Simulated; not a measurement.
# Cr2Sm2O4, a composed functional: a self-consistent calculation at fixed positions

Program: an electronic-structure code (development build), plane waves with its own PAW datasets. The cell is a known structure type with other elements put in, at an estimated volume. It was generated, and needn't be a real material.

## Input

Lengths are in Å, energies in eV and positions fractional. Keys for the starting density, mixing and convergence are left out.

```yaml
crystal:
  lattice:
    - [3.45491885, 0.0, 0.0]
    - [-1.72745993, 2.99205225, 0.0]
    - [0.0, 0.0, 12.23687834]
  atoms:
    - { symbol: Cr, position: [0.3333, 0.6667, 0.25] }
    - { symbol: Cr, position: [0.6666, 0.3333, 0.75] }
    - { symbol: Sm, position: [0.0, 0.0, 0.5] }
    - { symbol: Sm, position: [0.0, 0.0, 0.0] }
    - { symbol: O, position: [0.3333, 0.6667, 0.08928] }
    - { symbol: O, position: [0.6666, 0.3333, 0.58928] }
    - { symbol: O, position: [0.3333, 0.6667, 0.41072] }
    - { symbol: O, position: [0.6667, 0.3334, 0.91072] }
kpoints:
  mp_grid: { grid: [6, 6, 2], shift: [0.0, 0.0, 0.5] }
magnetization:
  spin_polarized: false
scf:
  occupations: { method: fermi_dirac }
  lower_state_search: "off"
hamiltonian:
  pseudopotentials: { kind: paw }
  xc:
    exchange: { pbe: { weight: 1.0, kappa: 1.073, mu: 0.1424 } }
    correlation: pbe
basis:
  ecutwfc: 420
```

## Result

- Free energy: -25263.0512 eV per cell, -3157.8814 eV per atom (its zero depends on the PAW datasets)
- Energy extrapolated to zero smearing: -25262.2748 eV per cell
- Valence electrons: 84
- k-points at the start of the run: 36
- Spin: not polarised

Electrons near each atom are the smooth valence density's integral over a sphere (radii in Å: Cr 1.40, Sm 1.40, O 0.95). The spheres may overlap, only waves up to 11 Å⁻¹ are summed, and the values aren't ionic charges.

| Atom | Electrons |
|---|---|
| Cr 1 | 13.14 |
| Cr 2 | 13.14 |
| Sm 3 | 13.99 |
| Sm 4 | 13.98 |
| O 5 | 5.70 |
| O 6 | 5.70 |
| O 7 | 5.70 |
| O 8 | 5.70 |

Long-wave Fourier components of the smooth valence density, as its integral over the cell times exp(-iG·r), in electrons:

| h k l | d, Å | Re | Im |
|---|---|---|---|
| 0 0 2 | 6.118 | 11.5 | 0.00 |
| 0 0 4 | 3.059 | 25.5 | 0.00 |
| 0 1 0 | 2.992 | -0.80 | 0.00 |
| 1 -1 0 | 2.992 | -0.80 | -0.01 |
| 1 0 0 | 2.992 | -0.80 | 0.00 |
| 0 1 1 | 2.906 | 23.7 | 0.00 |
| 0 1 -1 | 2.906 | -23.7 | 0.00 |
| 1 -1 1 | 2.906 | 23.7 | 0.01 |
| 1 -1 -1 | 2.906 | -23.7 | -0.01 |
| 1 0 1 | 2.906 | -23.7 | -0.01 |
| 1 0 -1 | 2.906 | 23.7 | 0.01 |
| 0 1 2 | 2.688 | 20.4 | 0.00 |
| 0 1 -2 | 2.688 | 20.4 | 0.00 |
| 1 -1 2 | 2.688 | 20.4 | 0.00 |

This state isn't known to be the ground state.
